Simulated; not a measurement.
# S6LaP2In, r2SCAN: a self-consistent calculation at fixed positions

Program: an electronic-structure code (development build), plane waves with its own PAW datasets. The cell is a crystal's, with a point defect. It was generated, and needn't be a real material.

## Input

Lengths are in Å, energies in eV and positions fractional. Keys for the starting density, mixing and convergence are left out.

```yaml
crystal:
  lattice:
    - [4.152253, 5.054297, -0.056338]
    - [4.115571, -5.022096, -0.215242]
    - [1.117351, -0.095855, -6.014411]
  atoms:
    - { symbol: S, position: [0.69342, 0.609568, 0.299708] }
    - { symbol: S, position: [0.36197, 0.282958, 0.681321] }
    - { symbol: S, position: [0.460106, 0.093367, 0.170819] }
    - { symbol: La, position: [0.94146, 0.093536, 0.502132] }
    - { symbol: P, position: [0.969702, 0.657265, 0.109741] }
    - { symbol: P, position: [0.34946, 0.029091, 0.873086] }
    - { symbol: In, position: [0.489871, 0.506738, 0.995813] }
    - { symbol: S, position: [0.014454, 0.940089, 0.990089] }
    - { symbol: S, position: [0.186702, 0.532486, 0.266968] }
    - { symbol: S, position: [0.479853, 0.804321, 0.718919] }
kpoints:
  mp_grid: { grid: [3, 3, 3], shift: [0.0, 0.0, 0.0] }
magnetization:
  spin_polarized: false
scf:
  occupations: { method: fermi_dirac }
  lower_state_search: "off"
hamiltonian:
  pseudopotentials: { kind: paw }
  xc: r2scan
total_charge: -2
basis:
  ecutwfc: 500
```

## Result

- Free energy: -18816.5541 eV per cell, -1881.6554 eV per atom (its zero depends on the PAW datasets)
- Energy extrapolated to zero smearing: -18816.4702 eV per cell
- Valence electrons: 72
- k-points at the start of the run: 14
- Spin: not polarised

Electrons near each atom are the smooth valence density's integral over a sphere (radii in Å: S 1.32, La 1.40, P 1.39, In 1.40). The spheres may overlap, only waves up to 11 Å⁻¹ are summed, and the values aren't ionic charges.

| Atom | Electrons |
|---|---|
| S 1 | 5.65 |
| S 2 | 5.80 |
| S 3 | 5.48 |
| La 4 | 8.20 |
| P 5 | 5.98 |
| P 6 | 5.83 |
| In 7 | 11.73 |
| S 8 | 6.02 |
| S 9 | 5.65 |
| S 10 | 5.56 |

Long-wave Fourier components of the smooth valence density, as its integral over the cell times exp(-iG·r), in electrons:

| h k l | d, Å | Re | Im |
|---|---|---|---|
| 1 0 0 | 6.345 | -9.81 | -6.18 |
| 0 1 0 | 6.260 | -1.98 | 1.54 |
| 0 0 1 | 5.972 | 10.8 | -3.61 |
| 1 -1 0 | 5.036 | 15.9 | -1.43 |
| 0 1 1 | 4.792 | -4.44 | 14.7 |
| 1 0 1 | 4.711 | -5.91 | -11.0 |
| 1 0 -1 | 4.059 | -13.9 | 1.75 |
| 1 1 0 | 4.039 | 5.78 | 0.65 |
| 0 1 -1 | 3.966 | -9.88 | -1.62 |
| 1 -1 -1 | 3.914 | 7.13 | -12.9 |
| 1 -1 1 | 3.789 | 1.98 | -6.73 |
| 1 1 1 | 3.740 | 8.72 | 5.76 |
| 2 0 0 | 3.172 | 15.6 | 6.77 |
| 0 2 0 | 3.130 | 12.0 | -8.59 |

This state isn't known to be the ground state.
